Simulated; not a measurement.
# Bi2Te2S, HSE06 with spin-orbit coupling: a self-consistent calculation at fixed positions

Program: an electronic-structure code (development build), plane waves with its own PAW datasets. The cell is strained, with displaced atoms. It was generated, and needn't be a real material.

## Input

Lengths are in Å, energies in eV and positions fractional. Keys for the starting density, mixing and convergence are left out.

```yaml
crystal:
  lattice:
    - [4.40202, -0.026131, 0.038796]
    - [-2.22364, 3.884932, -0.05166]
    - [-2.117952, 1.216689, 10.27943]
  atoms:
    - { symbol: Bi, position: [0.105837, 0.891598, 0.349804] }
    - { symbol: Bi, position: [0.862804, 0.038869, 0.673481] }
    - { symbol: Te, position: [0.611684, 0.194447, 0.134118] }
    - { symbol: Te, position: [0.213823, 0.626892, 0.838563] }
    - { symbol: S, position: [0.535949, 0.545212, 0.508736] }
kpoints:
  mp_grid: { grid: [3, 3, 1], shift: [0, 0, 0] }
magnetization:
  noncollinear: true
  spin_orbit: true
scf:
  occupations: { method: fermi_dirac, width: 0.0496 }
hamiltonian:
  pseudopotentials: { kind: paw_fr }
  xc: hse06
basis:
  ecutwfc: 420
```

## Result

The hybrid ran on the mesh above. Its free energy and density were then corrected to a 5×5×2 mesh, by adding the change that a PBE run showed between the two meshes.

- Free energy: -39692.4195 eV per cell, -7938.4839 eV per atom (its zero depends on the PAW datasets)
- Valence electrons: 68
- k-points at the start of the run: 5
- Spin: spinor wavefunctions, with every site's spin moment under 0.01 μB

Electrons near each atom are the smooth valence density's integral over a sphere (radii in Å: Bi 1.40, Te 1.40, S 1.32). The spheres may overlap, only waves up to 11 Å⁻¹ are summed, and the values aren't ionic charges.

| Atom | Electrons |
|---|---|
| Bi 1 | 12.59 |
| Bi 2 | 12.69 |
| Te 3 | 13.92 |
| Te 4 | 14.01 |
| S 5 | 5.22 |

Long-wave Fourier components of the smooth valence density, as its integral over the cell times exp(-iG·r), in electrons:

| h k l | d, Å | Re | Im |
|---|---|---|---|
| 0 0 1 | 10.307 | -2.17 | 2.90 |
| 0 0 2 | 5.154 | -13.0 | -0.35 |
| 0 1 0 | 3.849 | 9.50 | 2.36 |
| 1 -1 -1 | 3.805 | 6.03 | -0.71 |
| 1 0 0 | 3.782 | 4.36 | -1.47 |
| 1 -1 0 | 3.752 | -9.09 | -0.27 |
| 0 1 1 | 3.741 | -14.4 | -13.5 |
| 1 0 -1 | 3.691 | -11.3 | -9.24 |
| 0 1 -1 | 3.485 | 0.83 | 1.21 |
| 0 0 3 | 3.436 | -4.78 | -8.32 |
| 1 0 1 | 3.425 | -4.54 | 5.73 |
| 1 -1 -2 | 3.411 | 0.48 | -2.70 |
| 1 -1 1 | 3.301 | -38.2 | 1.83 |
| 0 1 2 | 3.257 | -29.4 | -11.5 |

This state isn't known to be the ground state.
